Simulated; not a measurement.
# Ge2YbRh2HSnGaCa, PBE: a self-consistent calculation at fixed positions

Program: an electronic-structure code (development build), plane waves with its own PAW datasets. The cell is a stack of two films. It was generated, and needn't be a real material.

## Input

Lengths are in Å, energies in eV and positions fractional. Keys for the starting density, mixing and convergence are left out.

```yaml
crystal:
  lattice:
    - [4.347216, 0.000441, -0.035857]
    - [1.045764, 5.363481, 0.017748]
    - [-0.069296, 0.041413, 8.384039]
  atoms:
    - { symbol: Ge, position: [0.522378, 0.045261, 0.397717] }
    - { symbol: Ge, position: [0.845976, 0.39785, 0.058563] }
    - { symbol: Yb, position: [0.195159, 0.71867, 0.228716] }
    - { symbol: Rh, position: [0.499011, 0.137186, 0.115407] }
    - { symbol: Rh, position: [0.888035, 0.314428, 0.342019] }
    - { symbol: H, position: [0.442545, 0.465673, 0.576548] }
    - { symbol: Sn, position: [0.382032, 0.989256, 0.883509] }
    - { symbol: Ga, position: [0.409079, 0.156223, 0.579342] }
    - { symbol: Ca, position: [0.920377, 0.514709, 0.717549] }
kpoints:
  mp_grid: { grid: [4, 4, 2], shift: [0.0, 0.0, 0.0] }
magnetization:
  spin_polarized: false
scf:
  occupations: { method: fermi_dirac }
  lower_state_search: "off"
hamiltonian:
  pseudopotentials: { kind: paw }
  xc: pbe
basis:
  ecutwfc: 420
```

## Result

- Free energy: -46825.2506 eV per cell, -5202.8056 eV per atom (its zero depends on the PAW datasets)
- Energy extrapolated to zero smearing: -46825.1178 eV per cell
- Valence electrons: 124
- k-points at the start of the run: 20
- Spin: not polarised

Electrons near each atom are the smooth valence density's integral over a sphere (radii in Å: Ge 1.40, Yb 1.40, Rh 1.40, H 0.66, Sn 1.40, Ga 1.40, Ca 1.40). The spheres may overlap, only waves up to 11 Å⁻¹ are summed, and the values aren't ionic charges.

| Atom | Electrons |
|---|---|
| Ge 1 | 14.56 |
| Ge 2 | 13.11 |
| Yb 3 | 21.97 |
| Rh 4 | 16.67 |
| Rh 5 | 16.24 |
| H 6 | 0.63 |
| Sn 7 | 12.56 |
| Ga 8 | 13.66 |
| Ca 9 | 8.38 |

Long-wave Fourier components of the smooth valence density, as its integral over the cell times exp(-iG·r), in electrons:

| h k l | d, Å | Re | Im |
|---|---|---|---|
| 0 0 1 | 8.383 | 4.12 | -35.2 |
| 0 1 0 | 5.363 | 10.7 | -23.1 |
| 0 1 1 | 4.538 | -3.15 | 7.88 |
| 0 1 -1 | 4.498 | -4.14 | 4.73 |
| 1 0 0 | 4.266 | -12.7 | -8.28 |
| 0 0 2 | 4.191 | -9.80 | -4.93 |
| 1 0 -1 | 3.830 | 4.36 | 5.09 |
| 1 0 1 | 3.775 | 0.03 | -5.31 |
| 1 1 0 | 3.702 | -19.5 | -4.53 |
| 1 1 -1 | 3.398 | -2.97 | 13.7 |
| 1 1 1 | 3.376 | 14.9 | -27.6 |
| 0 1 2 | 3.318 | 8.62 | -12.1 |
| 0 1 -2 | 3.287 | 14.7 | -34.6 |
| 1 -1 0 | 3.065 | -62.9 | -27.8 |

This state isn't known to be the ground state.
